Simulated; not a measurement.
# Fe2Al4O8, PBE +U: a self-consistent calculation at fixed positions

Program: an electronic-structure code (development build), plane waves with its own PAW datasets. The cell matches entry 9000939 of the Crystallography Open Database, at 1.049 times its volume per atom.

## Input

Lengths are in Å, energies in eV and positions fractional. Keys for the starting density, mixing and convergence are left out.

```yaml
crystal:
  lattice:
    - [0.0, 4.1434355, 4.1434355]
    - [4.1434355, 0.0, 4.1434355]
    - [4.1434355, 4.1434355, 0.0]
  symmetry: { detect: false, time_reversal: true }
  atoms:
    - { symbol: Fe, position: [0.125, 0.125, 0.125], spin: 4.0 }
    - { symbol: Fe, position: [0.875, 0.875, 0.875], spin: 4.0 }
    - { symbol: Al, position: [0.5, 0.5, 0.5] }
    - { symbol: Al, position: [0.0, 0.5, 0.5] }
    - { symbol: Al, position: [0.5, 0.5, 0.0] }
    - { symbol: Al, position: [0.5, 0.0, 0.5] }
    - { symbol: O, position: [0.2633, 0.2633, 0.2633] }
    - { symbol: O, position: [0.2899, 0.7367, 0.7367] }
    - { symbol: O, position: [0.2633, 0.2633, 0.7101] }
    - { symbol: O, position: [0.7367, 0.2899, 0.7367] }
    - { symbol: O, position: [0.7101, 0.2633, 0.2633] }
    - { symbol: O, position: [0.7367, 0.7367, 0.7367] }
    - { symbol: O, position: [0.2633, 0.7101, 0.2633] }
    - { symbol: O, position: [0.7367, 0.7367, 0.2899] }
kpoints:
  mp_grid: { grid: [4, 4, 4], shift: [0.0, 0.0, 0.0] }
magnetization:
  spin_polarized: true
scf:
  occupations: { method: cold, width: 0.0694 }
  lower_state_search: standard
hamiltonian:
  pseudopotentials: { kind: paw }
  xc: pbe
  hubbard:
    projectors: all-electron-ortho-atomic
    sites: [{ species: Fe, l: d, u_eff: 1.98 }]
basis:
  ecutwfc: 420
```

## Result

- Free energy: -15662.9470 eV per cell, -1118.7819 eV per atom (its zero depends on the PAW datasets)
- Energy extrapolated to zero smearing: -15662.9470 eV per cell
- Valence electrons: 92
- k-points at the start of the run: 36
- Spin: collinear
- Total spin moment of the cell: about 0.0 μB

Electrons near each atom are the smooth valence density's integral over a sphere (radii in Å: Fe 1.40, Al 1.40, O 0.95). The spheres may overlap, only waves up to 11 Å⁻¹ are summed, and the values aren't ionic charges. The spin moments are the program's own, from other spheres that don't overlap.

| Atom | Electrons | Spin moment, μB |
|---|---|---|
| Fe 1 | 15.70 | 3.23 |
| Fe 2 | 15.70 | -3.23 |
| Al 3 | 3.31 | 0.00 |
| Al 4 | 3.31 | 0.00 |
| Al 5 | 3.31 | 0.00 |
| Al 6 | 3.31 | 0.00 |
| O 7 | 5.82 | 0.05 |
| O 8 | 5.82 | -0.05 |
| O 9 | 5.82 | 0.05 |
| O 10 | 5.82 | -0.05 |
| O 11 | 5.82 | 0.05 |
| O 12 | 5.82 | -0.05 |
| O 13 | 5.82 | 0.05 |
| O 14 | 5.82 | -0.05 |

Long-wave Fourier components of the smooth valence density, as its integral over the cell times exp(-iG·r), in electrons:

| h k l | d, Å | Re | Im |
|---|---|---|---|
| 0 0 1 | 4.784 | 10.9 | 0.00 |
| 0 1 0 | 4.784 | 10.9 | 0.00 |
| 1 0 0 | 4.784 | 10.9 | 0.00 |
| 1 1 1 | 4.784 | -10.9 | 0.00 |
| 0 1 -1 | 2.930 | 23.5 | 0.00 |
| 1 0 -1 | 2.930 | 23.3 | 0.00 |
| 1 1 2 | 2.930 | -23.5 | 0.00 |
| 1 -1 0 | 2.930 | 23.5 | 0.00 |
| 1 2 1 | 2.930 | -23.3 | 0.00 |
| 2 1 1 | 2.930 | -23.5 | 0.00 |
| 0 1 2 | 2.499 | -13.2 | 0.00 |
| 0 2 1 | 2.499 | -13.2 | 0.00 |
| 1 0 2 | 2.499 | -13.4 | 0.00 |
| 1 1 -1 | 2.499 | 13.2 | 0.00 |

This state isn't known to be the ground state.
